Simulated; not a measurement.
# Zn8Ca4Sb8, r2SCAN: a self-consistent calculation at fixed positions

Program: an electronic-structure code (development build), plane waves with its own PAW datasets. The cell is a slab in vacuum. It was generated, and needn't be a real material.

## Input

Lengths are in Å, energies in eV and positions fractional. Keys for the starting density, mixing and convergence are left out.

```yaml
crystal:
  lattice:
    - [7.281092, 0.0, 0.0]
    - [0.045089, 4.291575, 0.0]
    - [0.0, 0.0, 30.86623033]
  atoms:
    - { symbol: Zn, position: [0.611283, 0.909891, 0.36566905] }
    - { symbol: Zn, position: [0.634365, 0.439058, 0.48405084] }
    - { symbol: Zn, position: [0.6337, 0.937173, 0.60459024] }
    - { symbol: Zn, position: [0.618471, 0.441439, 0.72461814] }
    - { symbol: Zn, position: [0.377647, 0.459148, 0.3155588] }
    - { symbol: Zn, position: [0.402525, 0.932276, 0.43662174] }
    - { symbol: Zn, position: [0.401897, 0.420413, 0.56060184] }
    - { symbol: Zn, position: [0.403887, 0.932327, 0.69152256] }
    - { symbol: Ca, position: [0.982089, 0.879619, 0.27538186] }
    - { symbol: Ca, position: [0.008571, 0.466856, 0.40257781] }
    - { symbol: Ca, position: [0.012331, 0.934524, 0.51983272] }
    - { symbol: Ca, position: [0.051662, 0.404874, 0.64299148] }
    - { symbol: Sb, position: [0.271128, 0.93013, 0.35598378] }
    - { symbol: Sb, position: [0.240657, 0.50653, 0.46901956] }
    - { symbol: Sb, position: [0.286609, 0.892218, 0.60897587] }
    - { symbol: Sb, position: [0.275889, 0.376031, 0.72324152] }
    - { symbol: Sb, position: [0.722047, 0.490177, 0.31058099] }
    - { symbol: Sb, position: [0.797146, 0.885044, 0.45052185] }
    - { symbol: Sb, position: [0.759123, 0.398624, 0.57027167] }
    - { symbol: Sb, position: [0.760232, 0.99837, 0.69711402] }
kpoints:
  mp_grid: { grid: [3, 4, 1], shift: [0.5, 0.5, 0.0] }
magnetization:
  spin_polarized: false
scf:
  occupations: { method: gaussian, width: 0.0532 }
  lower_state_search: "off"
hamiltonian:
  pseudopotentials: { kind: paw }
  xc: r2scan
efield:
  axis: 3
  dipole_correction: true
  amplitude: -0.048
basis:
  ecutwfc: 500
```

## Result

- Free energy: -85887.8350 eV per cell, -4294.3917 eV per atom (its zero depends on the PAW datasets)
- Energy extrapolated to zero smearing: -85887.8261 eV per cell
- Valence electrons: 256
- k-points at the start of the run: 6
- Spin: not polarised

Electrons near each atom are the smooth valence density's integral over a sphere (radii in Å: Zn 1.40, Ca 1.40, Sb 1.40). The spheres may overlap, only waves up to 11 Å⁻¹ are summed, and the values aren't ionic charges.

| Atom | Electrons |
|---|---|
| Zn 1 | 11.25 |
| Zn 2 | 11.21 |
| Zn 3 | 11.39 |
| Zn 4 | 11.43 |
| Zn 5 | 11.32 |
| Zn 6 | 11.35 |
| Zn 7 | 11.17 |
| Zn 8 | 11.52 |
| Ca 9 | 8.38 |
| Ca 10 | 8.59 |
| Ca 11 | 8.54 |
| Ca 12 | 8.50 |
| Sb 13 | 13.39 |
| Sb 14 | 13.39 |
| Sb 15 | 13.38 |
| Sb 16 | 13.29 |
| Sb 17 | 13.32 |
| Sb 18 | 13.40 |
| Sb 19 | 13.37 |
| Sb 20 | 13.29 |

Long-wave Fourier components of the smooth valence density, as its integral over the cell times exp(-iG·r), in electrons:

| h k l | d, Å | Re | Im |
|---|---|---|---|
| 0 0 1 | 30.866 | -164 | 14.1 |
| 0 0 2 | 15.433 | 1.52 | -0.69 |
| 0 0 3 | 10.289 | 54.5 | -17.7 |
| 0 0 4 | 7.717 | 0.68 | 8.37 |
| 1 0 0 | 7.281 | -35.7 | 1.18 |
| 1 0 1 | 7.086 | 21.9 | -13.8 |
| 1 0 -1 | 7.086 | 18.8 | 12.2 |
| 1 0 2 | 6.585 | 10.8 | 3.91 |
| 1 0 -2 | 6.585 | 4.36 | -0.99 |
| 0 0 5 | 6.173 | -36.1 | 10.8 |
| 1 0 3 | 5.943 | -25.8 | 4.52 |
| 1 0 -3 | 5.943 | -9.48 | -15.7 |
| 1 0 4 | 5.296 | 10.6 | 14.2 |
| 1 0 -4 | 5.296 | -0.27 | 7.24 |

This state isn't known to be the ground state.
